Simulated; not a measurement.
# Ti12Ag4, r2SCAN: a self-consistent calculation at fixed positions

Program: an electronic-structure code (development build), plane waves with its own PAW datasets. The cell is a slab in vacuum. It was generated, and needn't be a real material.

## Input

Lengths are in Å, energies in eV and positions fractional. Keys for the starting density, mixing and convergence are left out.

```yaml
crystal:
  lattice:
    - [4.132135, 0.0, 0.0]
    - [0.004394, -4.111422, 0.0]
    - [0.0, 0.0, 30.91952166]
  atoms:
    - { symbol: Ti, position: [0.468888, 0.9646, 0.33877386] }
    - { symbol: Ti, position: [0.485944, 0.952562, 0.46542426] }
    - { symbol: Ti, position: [0.449459, 0.868389, 0.5918575] }
    - { symbol: Ti, position: [0.419478, 0.893085, 0.72509277] }
    - { symbol: Ti, position: [0.929975, 0.464159, 0.34547697] }
    - { symbol: Ti, position: [0.040871, 0.457941, 0.47018033] }
    - { symbol: Ti, position: [0.026215, 0.318915, 0.60127964] }
    - { symbol: Ti, position: [0.931812, 0.30234, 0.72414305] }
    - { symbol: Ag, position: [0.049485, 0.936982, 0.27490723] }
    - { symbol: Ag, position: [0.022646, 0.917218, 0.40845114] }
    - { symbol: Ag, position: [0.954907, 0.909339, 0.53894953] }
    - { symbol: Ag, position: [0.852324, 0.827485, 0.67347812] }
    - { symbol: Ti, position: [0.575385, 0.417936, 0.27904675] }
    - { symbol: Ti, position: [0.40336, 0.450809, 0.40242704] }
    - { symbol: Ti, position: [0.521518, 0.362828, 0.54557307] }
    - { symbol: Ti, position: [0.460243, 0.380521, 0.66488895] }
kpoints:
  mp_grid: { grid: [4, 5, 1], shift: [0.0, 0.5, 0.0] }
magnetization:
  spin_polarized: false
scf:
  occupations: { method: gaussian, width: 0.14 }
  lower_state_search: "off"
hamiltonian:
  pseudopotentials: { kind: paw }
  xc: r2scan
efield:
  axis: 3
  dipole_correction: true
  amplitude: -0.297
basis:
  ecutwfc: 500
```

## Result

- Free energy: -60458.5090 eV per cell, -3778.6568 eV per atom (its zero depends on the PAW datasets)
- Energy extrapolated to zero smearing: -60458.3762 eV per cell
- Valence electrons: 220
- k-points at the start of the run: 11
- Spin: not polarised

Electrons near each atom are the smooth valence density's integral over a sphere (radii in Å: Ti 1.40, Ag 1.40). The spheres may overlap, only waves up to 11 Å⁻¹ are summed, and the values aren't ionic charges.

| Atom | Electrons |
|---|---|
| Ti 1 | 10.93 |
| Ti 2 | 10.85 |
| Ti 3 | 11.11 |
| Ti 4 | 10.93 |
| Ti 5 | 10.99 |
| Ti 6 | 10.85 |
| Ti 7 | 11.02 |
| Ti 8 | 10.91 |
| Ag 9 | 18.16 |
| Ag 10 | 18.50 |
| Ag 11 | 18.44 |
| Ag 12 | 18.53 |
| Ti 13 | 10.73 |
| Ti 14 | 11.10 |
| Ti 15 | 11.06 |
| Ti 16 | 11.03 |

Long-wave Fourier components of the smooth valence density, as its integral over the cell times exp(-iG·r), in electrons:

| h k l | d, Å | Re | Im |
|---|---|---|---|
| 0 0 1 | 30.919 | -135 | -0.14 |
| 0 0 2 | 15.460 | -9.01 | -1.28 |
| 0 0 3 | 10.306 | 48.4 | 0.91 |
| 0 0 4 | 7.730 | 5.93 | 2.17 |
| 0 0 5 | 6.184 | -27.5 | -0.01 |
| 0 0 6 | 5.153 | -15.2 | -12.4 |
| 0 0 7 | 4.417 | 41.7 | 23.0 |
| 1 0 0 | 4.132 | 19.6 | 1.42 |
| 0 1 0 | 4.111 | 24.5 | 10.5 |
| 1 0 1 | 4.096 | -23.0 | -5.07 |
| 1 0 -1 | 4.096 | -1.52 | 8.49 |
| 0 1 1 | 4.075 | -11.9 | -8.75 |
| 0 1 -1 | 4.075 | -15.3 | -5.51 |
| 1 0 2 | 3.992 | 13.6 | -2.75 |

This state isn't known to be the ground state.
